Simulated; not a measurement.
# Sr2Hg2, r2SCAN0: a self-consistent calculation at fixed positions

Program: an electronic-structure code (development build), plane waves with its own PAW datasets. The cell is a crystal's, with a point defect. It was generated, and needn't be a real material.

## Input

Lengths are in Å, energies in eV and positions fractional. Keys for the starting density, mixing and convergence are left out.

```yaml
crystal:
  lattice:
    - [7.737411, -0.051039, -0.00455]
    - [-0.02552, 3.850234, -0.006093]
    - [-0.002275, -0.006093, 4.009234]
  atoms:
    - { symbol: Sr, position: [0.994551, 0.967831, 0.980243] }
    - { symbol: Hg, position: [0.541022, 0.984931, 0.958446] }
    - { symbol: Hg, position: [0.245909, 0.518483, 0.415819] }
    - { symbol: Sr, position: [0.728846, 0.490942, 0.565288] }
kpoints:
  mp_grid: { grid: [2, 3, 3], shift: [0, 0, 0] }
magnetization:
  spin_polarized: false
scf:
  occupations: { method: fermi_dirac, width: 0.0729 }
hamiltonian:
  pseudopotentials: { kind: paw }
  xc: r2scan0
basis:
  ecutwfc: 500
```

## Result

The hybrid ran on the mesh above. Its free energy and density were then corrected to a 3×5×5 mesh, by adding the change that an r2SCAN run showed between the two meshes.

- Free energy: -34759.3958 eV per cell, -8689.8490 eV per atom (its zero depends on the PAW datasets)
- Valence electrons: 60
- k-points at the start of the run: 10
- Spin: not polarised

Electrons near each atom are the smooth valence density's integral over a sphere (radii in Å: Sr 1.40, Hg 1.40). The spheres may overlap, only waves up to 11 Å⁻¹ are summed, and the values aren't ionic charges.

| Atom | Electrons |
|---|---|
| Sr 1 | 8.10 |
| Hg 2 | 18.65 |
| Hg 3 | 18.55 |
| Sr 4 | 8.18 |

Long-wave Fourier components of the smooth valence density, as the integral over the cell of the density times exp(-iG·r), in electrons:

| h k l | d, Å | Re | Im |
|---|---|---|---|
| 1 0 0 | 7.737 | -10.0 | -4.97 |
| 0 0 1 | 4.009 | 2.00 | -0.58 |
| 2 0 0 | 3.868 | -1.77 | -9.38 |
| 0 1 0 | 3.850 | -0.13 | 3.97 |
| 1 0 -1 | 3.561 | 2.79 | 14.4 |
| 1 0 1 | 3.558 | -17.8 | 7.59 |
| 1 -1 0 | 3.465 | -9.50 | 12.5 |
| 1 1 0 | 3.429 | -6.37 | 12.1 |
| 2 0 -1 | 2.785 | 26.1 | -11.2 |
| 2 0 1 | 2.782 | 29.3 | 3.72 |
| 0 1 -1 | 2.781 | 28.6 | -6.85 |
| 0 1 1 | 2.773 | 29.5 | 8.71 |
| 2 -1 0 | 2.747 | 28.8 | -4.39 |
| 2 1 0 | 2.711 | 29.4 | -3.07 |

This state isn't known to be the ground state.
